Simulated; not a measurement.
# Sn6Rh3, LDA with spin-orbit coupling: a self-consistent calculation at fixed positions

Program: an electronic-structure code (development build), plane waves with its own PAW datasets. The cell is a known structure type with other elements put in, at an estimated volume. It was generated, and needn't be a real material.

## Input

Lengths are in Å, energies in eV and positions fractional. Keys for the starting density, mixing and convergence are left out.

```yaml
crystal:
  lattice:
    - [2.6171, 4.532949, 0.0]
    - [-2.6171, 4.532949, 0.0]
    - [0.0, 0.0, 7.187717]
  atoms:
    - { symbol: Sn, position: [0.16667, 0.16663, 0.5] }
    - { symbol: Sn, position: [0.83337, 0.3333, 0.83333] }
    - { symbol: Sn, position: [0.6667, 0.16667, 0.16667] }
    - { symbol: Sn, position: [0.83333, 0.83337, 0.5] }
    - { symbol: Sn, position: [0.16663, 0.6667, 0.83333] }
    - { symbol: Sn, position: [0.3333, 0.83333, 0.16667] }
    - { symbol: Rh, position: [0.5, 0.5, 0.5] }
    - { symbol: Rh, position: [0.5, 0.0, 0.83333] }
    - { symbol: Rh, position: [0.0, 0.5, 0.16667] }
kpoints:
  mp_grid: { grid: [4, 4, 3], shift: [0.0, 0.0, 0.0] }
magnetization:
  noncollinear: true
  spin_orbit: true
scf:
  occupations: { method: fermi_dirac }
hamiltonian:
  pseudopotentials: { kind: paw_fr }
  xc: lda
basis:
  ecutwfc: 420
```

## Result

- Free energy: -54130.7358 eV per cell, -6014.5262 eV per atom (its zero depends on the PAW datasets)
- Energy extrapolated to zero smearing: -54130.6543 eV per cell
- Valence electrons: 135
- k-points at the start of the run: 8
- Spin: spinor wavefunctions, with every site's spin moment under 0.01 μB

Electrons near each atom are the smooth valence density's integral over a sphere (radii in Å: Sn 1.40, Rh 1.40). The spheres may overlap, only waves up to 11 Å⁻¹ are summed, and the values aren't ionic charges.

| Atom | Electrons |
|---|---|
| Sn 1 | 12.42 |
| Sn 2 | 12.42 |
| Sn 3 | 12.42 |
| Sn 4 | 12.42 |
| Sn 5 | 12.42 |
| Sn 6 | 12.42 |
| Rh 7 | 16.19 |
| Rh 8 | 16.19 |
| Rh 9 | 16.19 |

Long-wave Fourier components of the smooth valence density, as the integral over the cell of the density times exp(-iG·r), in electrons:

| h k l | d, Å | Re | Im |
|---|---|---|---|
| 1 1 0 | 4.533 | -3.05 | 0.00 |
| 0 1 0 | 4.533 | -3.05 | 0.00 |
| 1 0 0 | 4.533 | -3.05 | 0.00 |
| 0 1 1 | 3.834 | 2.97 | 5.15 |
| 0 1 -1 | 3.834 | 2.97 | -5.15 |
| 1 0 1 | 3.834 | 2.98 | -5.15 |
| 1 0 -1 | 3.834 | 2.98 | 5.15 |
| 1 1 1 | 3.834 | -5.95 | 0.00 |
| 1 1 -1 | 3.834 | -5.95 | 0.00 |
| 0 1 2 | 2.816 | -2.46 | 4.27 |
| 0 1 -2 | 2.816 | -2.46 | -4.27 |
| 1 0 2 | 2.816 | -2.46 | -4.26 |
| 1 0 -2 | 2.816 | -2.46 | 4.26 |
| 1 1 2 | 2.816 | 4.92 | 0.00 |

This state isn't known to be the ground state.
